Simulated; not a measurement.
# NiTi2O2, PBE with spin-orbit coupling: a self-consistent calculation at fixed positions

Program: an electronic-structure code (development build), plane waves with its own PAW datasets. The cell is a known structure type with other elements put in, then strained and with its atoms displaced. It was generated, and needn't be a real material.

## Input

Lengths are in Å, energies in eV and positions fractional. Keys for the starting density, mixing and convergence are left out.

```yaml
crystal:
  lattice:
    - [-0.005211, 2.84608, 0.02115]
    - [3.792903, -0.007019, 0.020327]
    - [1.869337, 1.385184, -4.591809]
  atoms:
    - { symbol: Ni, position: [0.036365, 0.505901, 0.996364], spin: 2, spin_axis: [0.36315, 0.26909, -0.89203] }
    - { symbol: Ti, position: [0.301474, 0.81192, 0.377799], spin: 1, spin_axis: [0.36315, 0.26909, -0.89203] }
    - { symbol: Ti, position: [0.661284, 0.213639, 0.584302], spin: 1, spin_axis: [0.36315, 0.26909, -0.89203] }
    - { symbol: O, position: [0.300646, 0.372504, 0.270009] }
    - { symbol: O, position: [0.706973, 0.653732, 0.708435] }
kpoints:
  mp_grid: { grid: [7, 5, 4], shift: [0.5, 0.0, 0.0] }
magnetization:
  noncollinear: true
  spin_orbit: true
scf:
  occupations: { method: fermi_dirac, width: 0.0106 }
hamiltonian:
  pseudopotentials: { kind: paw_fr }
  xc: pbe
basis:
  ecutwfc: 420
```

## Result

- Free energy: -11974.2337 eV per cell, -2394.8467 eV per atom (its zero depends on the PAW datasets)
- Energy extrapolated to zero smearing: -11974.2331 eV per cell
- Valence electrons: 54
- k-points at the start of the run: 140
- Spin: spinor wavefunctions
- Total spin moment of the cell: about (0.1, 0.1, -0.3) μB

Electrons near each atom are the smooth valence density's integral over a sphere (radii in Å: Ni 1.38, Ti 1.40, O 0.95). The spheres may overlap, only waves up to 11 Å⁻¹ are summed, and the values aren't ionic charges. The spin moments are the program's own, under a smooth weight round each atom that overlaps its neighbours', so an atom can show some of a neighbour's spin and they needn't add up to the total.

| Atom | Electrons | Spin moment (x, y, z), μB |
|---|---|---|
| Ni 1 | 18.75 | 0.07, 0.08, -0.24 |
| Ti 2 | 11.98 | 0.00, 0.00, 0.00 |
| Ti 3 | 11.93 | 0.01, 0.01, -0.06 |
| O 4 | 5.99 | 0.02, 0.02, -0.06 |
| O 5 | 5.87 | 0.01, 0.01, -0.04 |

Long-wave Fourier components of the smooth valence density, as its integral over the cell times exp(-iG·r), in electrons:

| h k l | d, Å | Re | Im |
|---|---|---|---|
| 0 0 1 | 4.612 | -1.27 | -1.60 |
| 0 1 0 | 3.521 | -15.5 | 0.65 |
| 0 1 1 | 3.495 | -15.0 | 0.49 |
| 1 0 0 | 2.731 | 4.60 | -3.57 |
| 1 0 1 | 2.708 | 2.84 | -3.65 |
| 0 1 -1 | 2.401 | -15.2 | 1.69 |
| 0 1 2 | 2.376 | -15.3 | -1.33 |
| 0 0 2 | 2.306 | 8.36 | 0.43 |
| 1 -1 0 | 2.280 | -15.9 | 0.39 |
| 1 1 1 | 2.272 | -15.8 | 0.77 |
| 1 0 -1 | 2.104 | 26.3 | -3.33 |
| 1 0 2 | 2.073 | 22.0 | 1.13 |
| 1 1 0 | 2.053 | -6.39 | 3.47 |
| 1 -1 -1 | 2.049 | -6.76 | 2.87 |

This state isn't known to be the ground state.
